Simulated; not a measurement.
# Ni2TiIn, a composed functional: a self-consistent calculation at fixed positions

Program: an electronic-structure code (development build), plane waves with its own PAW datasets. The cell is a known structure type with other elements put in, at an estimated volume. It was generated, and needn't be a real material.

## Input

Lengths are in Å, energies in eV and positions fractional. Keys for the starting density, mixing and convergence are left out.

```yaml
crystal:
  lattice:
    - [0.0, 3.054818, 3.054818]
    - [3.054818, 0.0, 3.054818]
    - [3.054818, 3.054818, 0.0]
  atoms:
    - { symbol: Ni, position: [0.25, 0.25, 0.25] }
    - { symbol: Ni, position: [0.75, 0.75, 0.75] }
    - { symbol: Ti, position: [0.5, 0.5, 0.5] }
    - { symbol: In, position: [0.0, 0.0, 0.0] }
kpoints:
  mp_grid: { grid: [3, 3, 3], shift: [0, 0, 0] }
magnetization:
  spin_polarized: false
scf:
  occupations: { method: fermi_dirac, width: 0.0556 }
hamiltonian:
  pseudopotentials: { kind: paw }
  xc:
    exchange: pbe
    correlation: pbe
    exx: { coeff: 0.271, omega: 0.171 }
basis:
  ecutwfc: 420
```

## Result

The hybrid ran on the mesh above. Its free energy and density were then corrected to a 5×5×5 mesh, by adding the change that a PBE run showed between the two meshes.

- Free energy: -19777.3681 eV per cell, -4944.3420 eV per atom (its zero depends on the PAW datasets)
- Valence electrons: 61
- k-points at the start of the run: 4
- Spin: not polarised

Electrons near each atom are the smooth valence density's integral over a sphere (radii in Å: Ni 1.38, Ti 1.40, In 1.40). The spheres may overlap, only waves up to 11 Å⁻¹ are summed, and the values aren't ionic charges.

| Atom | Electrons |
|---|---|
| Ni 1 | 17.80 |
| Ni 2 | 17.80 |
| Ti 3 | 10.86 |
| In 4 | 11.86 |

Long-wave Fourier components of the smooth valence density, as its integral over the cell times exp(-iG·r), in electrons:

| h k l | d, Å | Re | Im |
|---|---|---|---|
| 0 0 1 | 3.527 | 0.53 | 0.00 |
| 0 1 0 | 3.527 | 0.53 | 0.00 |
| 1 0 0 | 3.527 | 0.53 | 0.00 |
| 1 1 1 | 3.527 | 0.53 | 0.00 |
| 0 1 1 | 3.055 | -12.7 | 0.00 |
| 1 0 1 | 3.055 | -12.7 | 0.00 |
| 1 1 0 | 3.055 | -12.7 | 0.00 |
| 0 1 -1 | 2.160 | 32.8 | 0.00 |
| 1 0 -1 | 2.160 | 32.8 | 0.00 |
| 1 1 2 | 2.160 | 32.8 | 0.00 |
| 1 2 1 | 2.160 | 32.8 | 0.00 |
| 1 -1 0 | 2.160 | 32.8 | 0.00 |
| 2 1 1 | 2.160 | 32.8 | 0.00 |
| 0 1 2 | 1.842 | -0.05 | 0.00 |

This state isn't known to be the ground state.
